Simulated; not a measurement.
# Yb2Co4, a composed functional: a self-consistent calculation at fixed positions

Program: an electronic-structure code (development build), plane waves with its own PAW datasets. The cell matches entry 1524592 of the Crystallography Open Database, at 0.972 times its volume per atom.

## Input

Lengths are in Å, energies in eV and positions fractional. Keys for the starting density, mixing and convergence are left out.

```yaml
crystal:
  lattice:
    - [0.0, 3.526797, 3.526797]
    - [3.526797, 0.0, 3.526797]
    - [3.526797, 3.526797, 0.0]
  atoms:
    - { symbol: Yb, position: [0.0, 0.0, 0.0] }
    - { symbol: Yb, position: [0.25, 0.25, 0.25] }
    - { symbol: Co, position: [0.625, 0.625, 0.625] }
    - { symbol: Co, position: [0.125, 0.625, 0.625] }
    - { symbol: Co, position: [0.625, 0.625, 0.125] }
    - { symbol: Co, position: [0.625, 0.125, 0.625] }
kpoints:
  mp_grid: { grid: [5, 5, 5], shift: [0.0, 0.0, 0.0] }
magnetization:
  spin_polarized: false
scf:
  occupations: { method: fermi_dirac }
  lower_state_search: "off"
hamiltonian:
  pseudopotentials: { kind: paw }
  xc: { exchange: rpbe, correlation: pbe }
basis:
  ecutwfc: 420
```

## Result

- Free energy: -48138.4000 eV per cell, -8023.0667 eV per atom (its zero depends on the PAW datasets)
- Energy extrapolated to zero smearing: -48138.1155 eV per cell
- Valence electrons: 116
- k-points at the start of the run: 10
- Spin: not polarised

Electrons near each atom are the smooth valence density's integral over a sphere (radii in Å: Yb 1.40, Co 1.39). The spheres may overlap, only waves up to 11 Å⁻¹ are summed, and the values aren't ionic charges.

| Atom | Electrons |
|---|---|
| Yb 1 | 22.16 |
| Yb 2 | 22.16 |
| Co 3 | 16.87 |
| Co 4 | 16.87 |
| Co 5 | 16.87 |
| Co 6 | 16.87 |

Long-wave Fourier components of the smooth valence density, as its integral over the cell times exp(-iG·r), in electrons:

| h k l | d, Å | Re | Im |
|---|---|---|---|
| 0 0 1 | 4.072 | -1.15 | 1.15 |
| 0 1 0 | 4.072 | -1.15 | 1.15 |
| 1 0 0 | 4.072 | -1.15 | 1.15 |
| 1 1 1 | 4.072 | -1.15 | -1.15 |
| 0 1 -1 | 2.494 | 28.9 | 0.00 |
| 1 0 -1 | 2.494 | 28.9 | 0.00 |
| 1 1 2 | 2.494 | 28.9 | 0.00 |
| 1 2 1 | 2.494 | 28.9 | 0.00 |
| 1 -1 0 | 2.494 | 28.9 | 0.00 |
| 2 1 1 | 2.494 | 28.9 | 0.00 |
| 0 1 2 | 2.127 | 26.8 | 26.8 |
| 0 2 1 | 2.127 | 26.8 | 26.8 |
| 1 0 2 | 2.127 | 26.8 | 26.8 |
| 1 1 -1 | 2.127 | 26.8 | -26.8 |

This state isn't known to be the ground state.
